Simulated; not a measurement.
# SiCaO3Li2, r2SCAN: a self-consistent calculation at fixed positions

Program: an electronic-structure code (development build), plane waves with its own PAW datasets. The cell is a crystal's, with a point defect. It was generated, and needn't be a real material.

## Input

Lengths are in Å, energies in eV and positions fractional. Keys for the starting density, mixing and convergence are left out.

```yaml
crystal:
  lattice:
    - [-2.448989, 2.447155, 3.141656]
    - [2.448592, -2.447056, 3.14127]
    - [2.442909, 2.440976, -3.141579]
  atoms:
    - { symbol: Si, position: [0.989908, 0.965225, 0.981786] }
    - { symbol: Ca, position: [0.517347, 0.534697, 0.036046] }
    - { symbol: O, position: [0.326429, 0.322961, 0.369517] }
    - { symbol: O, position: [0.680432, 0.061762, 0.004142] }
    - { symbol: O, position: [0.962657, 0.955564, 0.618634] }
    - { symbol: Li, position: [0.773483, 0.249828, 0.491655] }
    - { symbol: Li, position: [0.267312, 0.751105, 0.511499] }
kpoints:
  mp_grid: { grid: [5, 5, 5], shift: [0.0, 0.0, 0.0] }
magnetization:
  spin_polarized: false
scf:
  occupations: { method: tetrahedron }
  lower_state_search: "off"
hamiltonian:
  pseudopotentials: { kind: paw }
  xc: r2scan
total_charge: -1
basis:
  ecutwfc: 500
```

## Result

- Free energy: -4573.9766 eV per cell, -653.4252 eV per atom (its zero depends on the PAW datasets)
- Valence electrons: 39
- k-points at the start of the run: 63
- Spin: not polarised

Electrons near each atom are the smooth valence density's integral over a sphere (radii in Å: Si 1.40, Ca 1.40, O 0.95, Li 1.40). The spheres may overlap, only waves up to 11 Å⁻¹ are summed, and the values aren't ionic charges.

| Atom | Electrons |
|---|---|
| Si 1 | 6.63 |
| Ca 2 | 8.84 |
| O 3 | 5.91 |
| O 4 | 5.98 |
| O 5 | 5.96 |
| Li 6 | 4.00 |
| Li 7 | 3.99 |

Long-wave Fourier components of the smooth valence density, as its integral over the cell times exp(-iG·r), in electrons:

| h k l | d, Å | Re | Im |
|---|---|---|---|
| 1 0 -1 | 3.860 | -5.44 | 0.79 |
| 0 1 0 | 3.860 | 2.36 | -3.05 |
| 1 0 0 | 3.858 | -4.39 | 2.07 |
| 0 1 -1 | 3.858 | 2.16 | -4.36 |
| 1 -1 0 | 3.462 | 9.72 | 3.80 |
| 0 0 1 | 3.453 | 1.54 | -1.59 |
| 1 1 -1 | 3.142 | 0.50 | -4.10 |
| 1 -1 -1 | 2.446 | -0.43 | 3.87 |
| 1 -1 1 | 2.444 | 0.14 | 1.56 |
| 2 0 -1 | 2.326 | 3.63 | -10.9 |
| 0 2 -1 | 2.326 | 8.87 | -10.7 |
| 1 1 -2 | 2.324 | 9.11 | 9.44 |
| 1 1 0 | 2.324 | 8.61 | 6.98 |
| 2 -1 -1 | 2.068 | -3.03 | -5.98 |

This state isn't known to be the ground state.
